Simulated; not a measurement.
# Ni2Sb2, PBE: a self-consistent calculation at fixed positions

Program: an electronic-structure code (development build), plane waves with its own PAW datasets. The cell matches entry 1540367 of the Crystallography Open Database, at 1.011 times its volume per atom.

## Input

Lengths are in Å, energies in eV and positions fractional. Keys for the starting density, mixing and convergence are left out.

```yaml
crystal:
  lattice:
    - [3.959853, 0.0, 0.0]
    - [-1.979926, 3.429337, 0.0]
    - [0.0, 0.0, 5.166073]
  atoms:
    - { symbol: Ni, position: [0.0, 0.0, 0.0] }
    - { symbol: Ni, position: [0.0, 0.0, 0.5] }
    - { symbol: Sb, position: [0.3333, 0.6667, 0.25] }
    - { symbol: Sb, position: [0.6666, 0.3333, 0.75] }
kpoints:
  mp_grid: { grid: [5, 5, 4], shift: [0.0, 0.0, 0.5] }
magnetization:
  spin_polarized: false
scf:
  occupations: { method: fermi_dirac }
  lower_state_search: "off"
hamiltonian:
  pseudopotentials: { kind: paw }
  xc: pbe
basis:
  ecutwfc: 420
```

## Result

- Free energy: -24649.4986 eV per cell, -6162.3747 eV per atom (its zero depends on the PAW datasets)
- Energy extrapolated to zero smearing: -24649.4665 eV per cell
- Valence electrons: 66
- k-points at the start of the run: 18
- Spin: not polarised

Electrons near each atom are the smooth valence density's integral over a sphere (radii in Å: Ni 1.38, Sb 1.40). The spheres may overlap, only waves up to 11 Å⁻¹ are summed, and the values aren't ionic charges.

| Atom | Electrons |
|---|---|
| Ni 1 | 17.87 |
| Ni 2 | 17.87 |
| Sb 3 | 13.23 |
| Sb 4 | 13.23 |

Long-wave Fourier components of the smooth valence density, as its integral over the cell times exp(-iG·r), in electrons:

| h k l | d, Å | Re | Im |
|---|---|---|---|
| 0 1 0 | 3.429 | 19.1 | 0.00 |
| 1 0 0 | 3.429 | 19.1 | 0.00 |
| 1 -1 0 | 3.429 | 19.1 | 0.00 |
| 0 1 1 | 2.857 | 14.7 | 0.00 |
| 0 1 -1 | 2.857 | -14.7 | 0.00 |
| 1 0 1 | 2.857 | -14.7 | 0.00 |
| 1 0 -1 | 2.857 | 14.7 | 0.00 |
| 1 -1 1 | 2.857 | 14.7 | 0.00 |
| 1 -1 -1 | 2.857 | -14.7 | 0.00 |
| 0 0 2 | 2.583 | 9.65 | 0.00 |
| 0 1 2 | 2.063 | 27.5 | 0.00 |
| 0 1 -2 | 2.063 | 27.5 | 0.00 |
| 1 0 2 | 2.063 | 27.5 | 0.00 |
| 1 0 -2 | 2.063 | 27.5 | 0.00 |

This state isn't known to be the ground state.
